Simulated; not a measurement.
# CaF6Pd, a composed functional: a self-consistent calculation at fixed positions

Program: an electronic-structure code (development build), plane waves with its own PAW datasets. The cell matches entry 1537399 of the Crystallography Open Database, at 1.027 times its volume per atom.

## Input

Lengths are in Å, energies in eV and positions fractional. Keys for the starting density, mixing and convergence are left out.

```yaml
crystal:
  lattice:
    - [2.618502, 4.535376, 0.0]
    - [-2.618502, 4.535376, 0.0]
    - [-2.618502, 1.511789, 4.907375]
  atoms:
    - { symbol: Ca, position: [0.5, 0.0, 0.5] }
    - { symbol: F, position: [0.249, 0.846, 0.79] }
    - { symbol: F, position: [0.905, 0.459, 0.79] }
    - { symbol: F, position: [0.636, 0.115, 0.79] }
    - { symbol: F, position: [0.751, 0.154, 0.21] }
    - { symbol: F, position: [0.095, 0.541, 0.21] }
    - { symbol: F, position: [0.364, 0.885, 0.21] }
    - { symbol: Pd, position: [0.0, 0.0, 0.0] }
kpoints:
  mp_grid: { grid: [3, 3, 2], shift: [0, 0, 0] }
magnetization:
  spin_polarized: false
scf:
  occupations: { method: cold, width: 0.107 }
hamiltonian:
  pseudopotentials: { kind: paw }
  xc: { preset: r2scan0, exx: 0.212 }
basis:
  ecutwfc: 500
```

## Result

The hybrid ran on the mesh above. Its free energy and density were then corrected to a 4×5×4 mesh, by adding the change that an r2SCAN run showed between the two meshes.

- Free energy: -13665.0085 eV per cell, -1708.1261 eV per atom (its zero depends on the PAW datasets)
- Valence electrons: 70
- k-points at the start of the run: 10
- Spin: not polarised

Electrons near each atom are the smooth valence density's integral over a sphere (radii in Å: Ca 1.40, F 0.96, Pd 1.40). The spheres may overlap, only waves up to 11 Å⁻¹ are summed, and the values aren't ionic charges.

| Atom | Electrons |
|---|---|
| Ca 1 | 8.54 |
| F 2 | 6.76 |
| F 3 | 6.76 |
| F 4 | 6.76 |
| F 5 | 6.76 |
| F 6 | 6.76 |
| F 7 | 6.76 |
| Pd 8 | 18.05 |

Long-wave Fourier components of the smooth valence density, as its integral over the cell times exp(-iG·r), in electrons:

| h k l | d, Å | Re | Im |
|---|---|---|---|
| 0 0 1 | 4.907 | 16.8 | 0.00 |
| 0 1 1 | 4.334 | 9.01 | 0.00 |
| 1 0 0 | 4.334 | 9.01 | 0.00 |
| 1 1 0 | 4.334 | 9.01 | 0.00 |
| 0 1 0 | 3.861 | 24.0 | 0.00 |
| 1 0 -1 | 3.861 | 24.0 | 0.00 |
| 1 1 1 | 3.861 | 24.0 | 0.00 |
| 1 1 -1 | 2.858 | 13.4 | 0.00 |
| 0 1 2 | 2.858 | 13.4 | 0.00 |
| 1 0 1 | 2.858 | 13.4 | 0.00 |
| 1 2 1 | 2.619 | 0.59 | 0.00 |
| 1 -1 -1 | 2.619 | 0.59 | 0.00 |
| 2 1 0 | 2.619 | 0.59 | 0.00 |
| 0 1 -1 | 2.470 | 4.70 | 0.00 |

This state isn't known to be the ground state.
